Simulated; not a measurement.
# V2F6K2, PBE +U: a self-consistent calculation at fixed positions

Program: an electronic-structure code (development build), plane waves with its own PAW datasets. The cell is strained, with displaced atoms. It was generated, and needn't be a real material.

## Input

Lengths are in Å, energies in eV and positions fractional. Keys for the starting density, mixing and convergence are left out.

```yaml
crystal:
  lattice:
    - [8.192164, -0.013251, 0.019383]
    - [-0.006626, 4.121236, -0.002352]
    - [0.009691, -0.002352, 4.101829]
  atoms:
    - { symbol: V, position: [0.230793, 0.489484, 0.54231] }
    - { symbol: V, position: [0.754523, 0.497688, 0.475522] }
    - { symbol: F, position: [0.254039, 0.521776, 0.986194] }
    - { symbol: F, position: [0.749419, 0.520943, 0.965397] }
    - { symbol: F, position: [0.008148, 0.510837, 0.52621] }
    - { symbol: F, position: [0.502997, 0.501196, 0.504717] }
    - { symbol: F, position: [0.243315, 0.010979, 0.509432] }
    - { symbol: F, position: [0.754948, 0.013014, 0.504546] }
    - { symbol: K, position: [0.994085, 0.991359, 0.995299] }
    - { symbol: K, position: [0.490538, 0.994556, 0.033126] }
kpoints:
  mp_grid: { grid: [3, 5, 5], shift: [0.5, 0.0, 0.5] }
magnetization:
  spin_polarized: true
scf:
  occupations: { method: fermi_dirac }
hamiltonian:
  pseudopotentials: { kind: paw }
  xc: pbe
  hubbard:
    projectors: all-electron-ortho-atomic
    sites: [{ species: V, l: d, u_eff: 5.26 }, { species: F, l: p, u_eff: 0.0 }]
    v: [{ species: [V, F], l: [d, p], v: 0.69, r_cut: 2.193 }]
basis:
  ecutwfc: 420
```

## Result

- Free energy: -13756.8879 eV per cell, -1375.6888 eV per atom (its zero depends on the PAW datasets)
- Energy extrapolated to zero smearing: -13756.8879 eV per cell
- Valence electrons: 86
- k-points at the start of the run: 38
- Spin: collinear
- Total spin moment of the cell: about 0.0 μB

Electrons near each atom are the smooth valence density's integral over a sphere (radii in Å: V 1.40, F 0.96, K 1.40). The spheres may overlap, only waves up to 11 Å⁻¹ are summed, and the values aren't ionic charges. The spin moments are the program's own, from other spheres that don't overlap.

| Atom | Electrons | Spin moment, μB |
|---|---|---|
| V 1 | 12.89 | 2.01 |
| V 2 | 12.36 | -2.18 |
| F 3 | 6.79 | 0.03 |
| F 4 | 6.76 | -0.02 |
| F 5 | 6.81 | 0.02 |
| F 6 | 6.73 | -0.01 |
| F 7 | 6.76 | 0.02 |
| F 8 | 6.76 | -0.02 |
| K 9 | 7.85 | 0.00 |
| K 10 | 7.83 | 0.00 |

Long-wave Fourier components of the smooth valence density, as its integral over the cell times exp(-iG·r), in electrons:

| h k l | d, Å | Re | Im |
|---|---|---|---|
| 1 0 0 | 8.192 | 2.02 | -0.33 |
| 0 1 0 | 4.121 | -19.6 | 0.97 |
| 0 0 1 | 4.102 | -19.4 | 3.63 |
| 2 0 0 | 4.096 | -19.4 | -1.32 |
| 1 -1 0 | 3.686 | -0.39 | -0.36 |
| 1 1 0 | 3.677 | -1.10 | 0.33 |
| 1 0 1 | 3.675 | 1.53 | 2.17 |
| 1 0 -1 | 3.661 | -5.02 | -2.79 |
| 2 -1 0 | 2.910 | 15.2 | 2.00 |
| 0 1 -1 | 2.909 | 15.1 | 6.93 |
| 0 1 1 | 2.906 | 14.9 | -1.05 |
| 2 0 1 | 2.905 | 15.6 | 0.71 |
| 2 1 0 | 2.901 | 14.8 | 3.72 |
| 2 0 -1 | 2.892 | 13.9 | 6.25 |

This state isn't known to be the ground state.
